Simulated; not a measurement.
# Er2Mn4, r2SCAN: a self-consistent calculation at fixed positions

Program: an electronic-structure code (development build), plane waves with its own PAW datasets. The cell is a known structure type with other elements put in, at an estimated volume. It was generated, and needn't be a real material.

## Input

Lengths are in Å, energies in eV and positions fractional. Keys for the starting density, mixing and convergence are left out.

```yaml
crystal:
  lattice:
    - [0.0, 3.804378, 3.804378]
    - [3.804378, 0.0, 3.804378]
    - [3.804378, 3.804378, 0.0]
  atoms:
    - { symbol: Er, position: [0.0, 0.0, 0.0] }
    - { symbol: Er, position: [0.25, 0.25, 0.25] }
    - { symbol: Mn, position: [0.625, 0.625, 0.625] }
    - { symbol: Mn, position: [0.125, 0.625, 0.625] }
    - { symbol: Mn, position: [0.625, 0.625, 0.125] }
    - { symbol: Mn, position: [0.625, 0.125, 0.625] }
kpoints:
  mp_grid: { grid: [4, 4, 4], shift: [0.0, 0.0, 0.0] }
magnetization:
  spin_polarized: false
scf:
  occupations: { method: fermi_dirac }
  lower_state_search: standard
hamiltonian:
  pseudopotentials: { kind: paw }
  xc: r2scan
basis:
  ecutwfc: 500
```

## Result

- Free energy: -39804.4348 eV per cell, -6634.0725 eV per atom (its zero depends on the PAW datasets)
- Energy extrapolated to zero smearing: -39803.9665 eV per cell
- Valence electrons: 104
- k-points at the start of the run: 36 (the crystal's symmetry wasn't imposed)
- Spin: not polarised

Electrons near each atom are the smooth valence density's integral over a sphere (radii in Å: Er 1.40, Mn 1.40). The spheres may overlap, only waves up to 11 Å⁻¹ are summed, and the values aren't ionic charges.

| Atom | Electrons |
|---|---|
| Er 1 | 20.00 |
| Er 2 | 20.00 |
| Mn 3 | 14.39 |
| Mn 4 | 14.39 |
| Mn 5 | 14.39 |
| Mn 6 | 14.39 |

Long-wave Fourier components of the smooth valence density, as its integral over the cell times exp(-iG·r), in electrons:

| h k l | d, Å | Re | Im |
|---|---|---|---|
| 0 0 1 | 4.393 | -0.03 | 0.03 |
| 0 1 0 | 4.393 | -0.03 | 0.03 |
| 1 0 0 | 4.393 | -0.03 | 0.03 |
| 1 1 1 | 4.393 | -0.03 | -0.03 |
| 0 1 -1 | 2.690 | 26.8 | 0.00 |
| 1 0 -1 | 2.690 | 26.8 | 0.00 |
| 1 1 2 | 2.690 | 26.8 | 0.00 |
| 1 2 1 | 2.690 | 26.8 | 0.00 |
| 1 -1 0 | 2.690 | 26.8 | 0.00 |
| 2 1 1 | 2.690 | 26.8 | 0.00 |
| 0 1 2 | 2.294 | 23.8 | 23.8 |
| 0 2 1 | 2.294 | 23.8 | 23.8 |
| 1 0 2 | 2.294 | 23.8 | 23.8 |
| 1 -1 1 | 2.294 | 23.8 | -23.8 |

This state isn't known to be the ground state.
